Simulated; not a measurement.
# V2Cd2Pd2O8, r2SCAN: a self-consistent calculation at fixed positions

Program: an electronic-structure code (development build), plane waves with its own PAW datasets. The cell is a known structure type with other elements put in, then strained and with its atoms displaced. It was generated, and needn't be a real material.

## Input

Lengths are in Å, energies in eV and positions fractional. Keys for the starting density, mixing and convergence are left out.

```yaml
crystal:
  lattice:
    - [2.927141, 4.431966, -0.006163]
    - [3.186704, -4.601514, -0.048901]
    - [0.061701, -0.031281, -6.681486]
  atoms:
    - { symbol: V, position: [0.35341, 0.637618, 0.247109] }
    - { symbol: V, position: [0.633852, 0.361539, 0.752602] }
    - { symbol: Cd, position: [0.009802, 0.00234, 0.498816] }
    - { symbol: Cd, position: [0.979851, 0.009663, 0.999319] }
    - { symbol: Pd, position: [0.678293, 0.307718, 0.230489] }
    - { symbol: Pd, position: [0.308412, 0.688283, 0.754791] }
    - { symbol: O, position: [0.728677, 0.783783, 0.249803] }
    - { symbol: O, position: [0.283728, 0.236888, 0.749692] }
    - { symbol: O, position: [0.790839, 0.718118, 0.748352] }
    - { symbol: O, position: [0.247673, 0.29136, 0.256751] }
    - { symbol: O, position: [0.248605, 0.751751, 0.471337] }
    - { symbol: O, position: [0.76438, 0.275123, 0.954965] }
    - { symbol: O, position: [0.748676, 0.273794, 0.526188] }
    - { symbol: O, position: [0.260983, 0.760836, 0.037247] }
kpoints:
  mp_grid: { grid: [4, 4, 3], shift: [0.0, 0.0, 0.5] }
magnetization:
  spin_polarized: false
scf:
  occupations: { method: fermi_dirac }
  lower_state_search: "off"
hamiltonian:
  pseudopotentials: { kind: paw }
  xc: r2scan
basis:
  ecutwfc: 500
```

## Result

- Free energy: -40891.3513 eV per cell, -2920.8108 eV per atom (its zero depends on the PAW datasets)
- Energy extrapolated to zero smearing: -40891.2834 eV per cell
- Valence electrons: 150
- k-points at the start of the run: 26
- Spin: not polarised

Electrons near each atom are the smooth valence density's integral over a sphere (radii in Å: V 1.40, Cd 1.40, Pd 1.40, O 0.95). The spheres may overlap, only waves up to 11 Å⁻¹ are summed, and the values aren't ionic charges.

| Atom | Electrons |
|---|---|
| V 1 | 13.87 |
| V 2 | 14.34 |
| Cd 3 | 18.65 |
| Cd 4 | 18.65 |
| Pd 5 | 17.38 |
| Pd 6 | 17.34 |
| O 7 | 5.67 |
| O 8 | 5.72 |
| O 9 | 5.65 |
| O 10 | 5.68 |
| O 11 | 5.72 |
| O 12 | 5.85 |
| O 13 | 5.70 |
| O 14 | 5.77 |

Long-wave Fourier components of the smooth valence density, as its integral over the cell times exp(-iG·r), in electrons:

| h k l | d, Å | Re | Im |
|---|---|---|---|
| 0 0 1 | 6.681 | 2.30 | 0.24 |
| 0 1 0 | 5.194 | 6.95 | -1.32 |
| 1 0 0 | 4.929 | 7.89 | 0.01 |
| 1 -1 0 | 4.511 | 6.96 | -0.42 |
| 0 1 1 | 4.141 | -7.27 | -2.90 |
| 0 1 -1 | 4.061 | 5.83 | -0.44 |
| 1 0 1 | 3.985 | 4.98 | 5.54 |
| 1 0 -1 | 3.948 | -7.18 | 2.70 |
| 1 -1 -1 | 3.754 | -8.24 | 3.52 |
| 1 -1 1 | 3.724 | 4.62 | 2.78 |
| 0 0 2 | 3.340 | -15.4 | -1.20 |
| 1 1 0 | 3.053 | 66.7 | 1.76 |
| 0 1 2 | 2.836 | 42.9 | -0.24 |
| 1 1 1 | 2.796 | 3.67 | 1.04 |

This state isn't known to be the ground state.
